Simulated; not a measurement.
# SiF6N2, r2SCAN: a self-consistent calculation at fixed positions

Program: an electronic-structure code (development build), plane waves with its own PAW datasets. The cell is strained, with displaced atoms. It was generated, and needn't be a real material.

## Input

Lengths are in Å, energies in eV and positions fractional. Keys for the starting density, mixing and convergence are left out.

```yaml
crystal:
  lattice:
    - [5.807523, -0.076951, -0.102979]
    - [-2.970403, 5.021267, 0.055331]
    - [-0.085279, 0.003673, 4.814956]
  atoms:
    - { symbol: Si, position: [0.013743, 0.992502, 0.023385] }
    - { symbol: F, position: [0.15611, 0.894062, 0.235918] }
    - { symbol: F, position: [0.108017, 0.263702, 0.218766] }
    - { symbol: F, position: [0.750566, 0.883119, 0.199328] }
    - { symbol: F, position: [0.847163, 0.11807, 0.749814] }
    - { symbol: F, position: [0.318329, 0.159131, 0.828973] }
    - { symbol: F, position: [0.854231, 0.667437, 0.798861] }
    - { symbol: "N", position: [0.359423, 0.685321, 0.243269] }
    - { symbol: "N", position: [0.680085, 0.349221, 0.776064] }
kpoints:
  mp_grid: { grid: [4, 4, 4], shift: [0.0, 0.0, 0.0] }
magnetization:
  spin_polarized: false
scf:
  occupations: { method: fermi_dirac }
  lower_state_search: "off"
hamiltonian:
  pseudopotentials: { kind: paw }
  xc: r2scan
total_charge: 1
basis:
  ecutwfc: 500
```

## Result

- Free energy: -6252.6680 eV per cell, -694.7409 eV per atom (its zero depends on the PAW datasets)
- Energy extrapolated to zero smearing: -6252.5634 eV per cell
- Valence electrons: 55
- k-points at the start of the run: 36
- Spin: not polarised

Electrons near each atom are the smooth valence density's integral over a sphere (radii in Å: Si 1.40, F 0.96, N 1.02). The spheres may overlap, only waves up to 11 Å⁻¹ are summed, and the values aren't ionic charges.

| Atom | Electrons |
|---|---|
| Si 1 | 7.18 |
| F 2 | 6.79 |
| F 3 | 6.71 |
| F 4 | 6.77 |
| F 5 | 6.59 |
| F 6 | 6.67 |
| F 7 | 6.65 |
| N 8 | 3.79 |
| N 9 | 4.03 |

Long-wave Fourier components of the smooth valence density, as its integral over the cell times exp(-iG·r), in electrons:

| h k l | d, Å | Re | Im |
|---|---|---|---|
| 1 -1 0 | 5.074 | 10.7 | -1.29 |
| 0 1 0 | 4.981 | 12.4 | -1.91 |
| 1 0 0 | 4.958 | 11.2 | 1.79 |
| 0 0 1 | 4.813 | 11.3 | -0.99 |
| 1 -1 -1 | 3.548 | -7.46 | 0.08 |
| 1 0 -1 | 3.506 | 14.6 | 2.51 |
| 0 1 1 | 3.463 | 13.6 | -5.27 |
| 0 1 -1 | 3.460 | -7.53 | 3.92 |
| 1 -1 1 | 3.438 | 16.6 | -5.25 |
| 1 0 1 | 3.403 | -10.7 | -2.92 |
| 1 -2 0 | 2.916 | -0.44 | 3.62 |
| 2 -1 0 | 2.902 | -1.95 | 1.92 |
| 1 1 0 | 2.850 | -1.14 | -1.77 |
| 2 -2 0 | 2.537 | -19.8 | 0.95 |

This state isn't known to be the ground state.
